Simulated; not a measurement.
# MgRh6As4, a composed functional: a self-consistent calculation at fixed positions

Program: an electronic-structure code (development build), plane waves with its own PAW datasets. The cell is strained, with displaced atoms. It was generated, and needn't be a real material.

## Input

Lengths are in Å, energies in eV and positions fractional. Keys for the starting density, mixing and convergence are left out.

```yaml
crystal:
  lattice:
    - [3.602374, 6.052459, 0.09302]
    - [-3.929241, 6.241175, 0.141122]
    - [-0.023896, 0.067154, 3.58262]
  atoms:
    - { symbol: Mg, position: [0.020399, 0.982276, 0.017557] }
    - { symbol: Rh, position: [0.481765, 0.967963, 0.028799] }
    - { symbol: Rh, position: [0.927593, 0.543161, 0.0019] }
    - { symbol: Rh, position: [0.498644, 0.564351, 0.97611] }
    - { symbol: Rh, position: [0.173032, 0.599947, 0.521571] }
    - { symbol: Rh, position: [0.575326, 0.176826, 0.41861] }
    - { symbol: Rh, position: [0.217803, 0.195171, 0.508097] }
    - { symbol: As, position: [0.319539, 0.334677, 0.05459] }
    - { symbol: As, position: [0.778094, 0.385417, 0.486565] }
    - { symbol: As, position: [0.376851, 0.787784, 0.430756] }
    - { symbol: As, position: [0.815242, 0.835584, 0.501779] }
kpoints:
  mp_grid: { grid: [3, 3, 5], shift: [0.0, 0.0, 0.0] }
magnetization:
  spin_polarized: false
scf:
  occupations: { method: fermi_dirac, width: 0.1347 }
  lower_state_search: "off"
hamiltonian:
  pseudopotentials: { kind: paw }
  xc: { exchange: { slater: 0.3, b88: 0.7 }, correlation: lda }
basis:
  ecutwfc: 420
```

## Result

- Free energy: -59862.0829 eV per cell, -5442.0075 eV per atom (its zero depends on the PAW datasets)
- Energy extrapolated to zero smearing: -59861.9278 eV per cell
- Valence electrons: 172
- k-points at the start of the run: 23
- Spin: not polarised

Electrons near each atom are the smooth valence density's integral over a sphere (radii in Å: Mg 1.40, Rh 1.40, As 1.40). The spheres may overlap, only waves up to 11 Å⁻¹ are summed, and the values aren't ionic charges.

| Atom | Electrons |
|---|---|
| Mg 1 | 8.86 |
| Rh 2 | 16.76 |
| Rh 3 | 16.44 |
| Rh 4 | 16.70 |
| Rh 5 | 16.71 |
| Rh 6 | 16.97 |
| Rh 7 | 16.80 |
| As 8 | 15.48 |
| As 9 | 14.26 |
| As 10 | 14.86 |
| As 11 | 14.51 |

Long-wave Fourier components of the smooth valence density, as its integral over the cell times exp(-iG·r), in electrons:

| h k l | d, Å | Re | Im |
|---|---|---|---|
| 0 1 0 | 6.566 | -12.2 | -0.72 |
| 1 0 0 | 6.273 | -18.7 | -13.7 |
| 1 1 0 | 6.138 | -18.5 | 7.68 |
| 1 -1 0 | 3.762 | -7.83 | -6.33 |
| 1 2 0 | 3.674 | -6.55 | 13.3 |
| 0 0 1 | 3.580 | -13.0 | -14.4 |
| 2 1 0 | 3.520 | -5.23 | 9.82 |
| 0 2 0 | 3.283 | 4.90 | -1.70 |
| 0 1 1 | 3.184 | -11.9 | -2.77 |
| 1 1 1 | 3.144 | -3.36 | -6.52 |
| 2 0 0 | 3.136 | 2.54 | 16.5 |
| 1 0 1 | 3.122 | -8.27 | 6.56 |
| 0 1 -1 | 3.105 | -2.05 | 9.55 |
| 1 0 -1 | 3.097 | -5.54 | -12.5 |

This state isn't known to be the ground state.
